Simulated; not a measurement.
# LaBi2H4I, r2SCAN: a self-consistent calculation at fixed positions

Program: an electronic-structure code (development build), plane waves with its own PAW datasets. The cell is a known structure type with other elements put in, at an estimated volume. It was generated, and needn't be a real material.

## Input

Lengths are in Å, energies in eV and positions fractional. Keys for the starting density, mixing and convergence are left out.

```yaml
crystal:
  lattice:
    - [3.967444, 0.0, 0.0]
    - [0.0, 3.967444, 0.0]
    - [0.0, 0.0, 9.575016]
  atoms:
    - { symbol: La, position: [0.0, 0.0, 0.0] }
    - { symbol: Bi, position: [0.5, 0.5, 0.7344] }
    - { symbol: Bi, position: [0.5, 0.5, 0.2656] }
    - { symbol: H, position: [0.5, 0.0, 0.847] }
    - { symbol: H, position: [0.0, 0.5, 0.847] }
    - { symbol: H, position: [0.5, 0.0, 0.153] }
    - { symbol: H, position: [0.0, 0.5, 0.153] }
    - { symbol: I, position: [0.0, 0.0, 0.5] }
kpoints:
  mp_grid: { grid: [5, 5, 2], shift: [0.5, 0.5, 0.0] }
magnetization:
  spin_polarized: false
scf:
  occupations: { method: methfessel_paxton, width: 0.0953 }
  lower_state_search: "off"
hamiltonian:
  pseudopotentials: { kind: paw }
  xc: r2scan
basis:
  ecutwfc: 500
```

## Result

- Free energy: -38678.9723 eV per cell, -4834.8715 eV per atom (its zero depends on the PAW datasets)
- Energy extrapolated to zero smearing: -38678.9706 eV per cell
- Valence electrons: 62
- k-points at the start of the run: 12
- Spin: not polarised

Electrons near each atom are the smooth valence density's integral over a sphere (radii in Å: La 1.40, Bi 1.40, H 0.66, I 1.40). The spheres may overlap, only waves up to 11 Å⁻¹ are summed, and the values aren't ionic charges.

| Atom | Electrons |
|---|---|
| La 1 | 8.17 |
| Bi 2 | 12.72 |
| Bi 3 | 12.72 |
| H 4 | 0.63 |
| H 5 | 0.63 |
| H 6 | 0.63 |
| H 7 | 0.63 |
| I 8 | 15.10 |

Long-wave Fourier components of the smooth valence density, as its integral over the cell times exp(-iG·r), in electrons:

| h k l | d, Å | Re | Im |
|---|---|---|---|
| 0 0 1 | 9.575 | -6.82 | 0.00 |
| 0 0 2 | 4.787 | -2.58 | 0.00 |
| 0 1 0 | 3.967 | -2.01 | 0.00 |
| 1 0 0 | 3.967 | -2.01 | 0.00 |
| 0 1 1 | 3.665 | -4.72 | 0.00 |
| 0 1 -1 | 3.665 | -4.72 | 0.00 |
| 1 0 1 | 3.665 | -4.72 | 0.00 |
| 1 0 -1 | 3.665 | -4.72 | 0.00 |
| 0 0 3 | 3.192 | -4.31 | 0.00 |
| 0 1 2 | 3.055 | 30.1 | 0.00 |
| 0 1 -2 | 3.055 | 30.1 | 0.00 |
| 1 0 2 | 3.055 | 30.1 | 0.00 |
| 1 0 -2 | 3.055 | 30.1 | 0.00 |
| 1 1 0 | 2.805 | 25.0 | 0.00 |

This state isn't known to be the ground state.
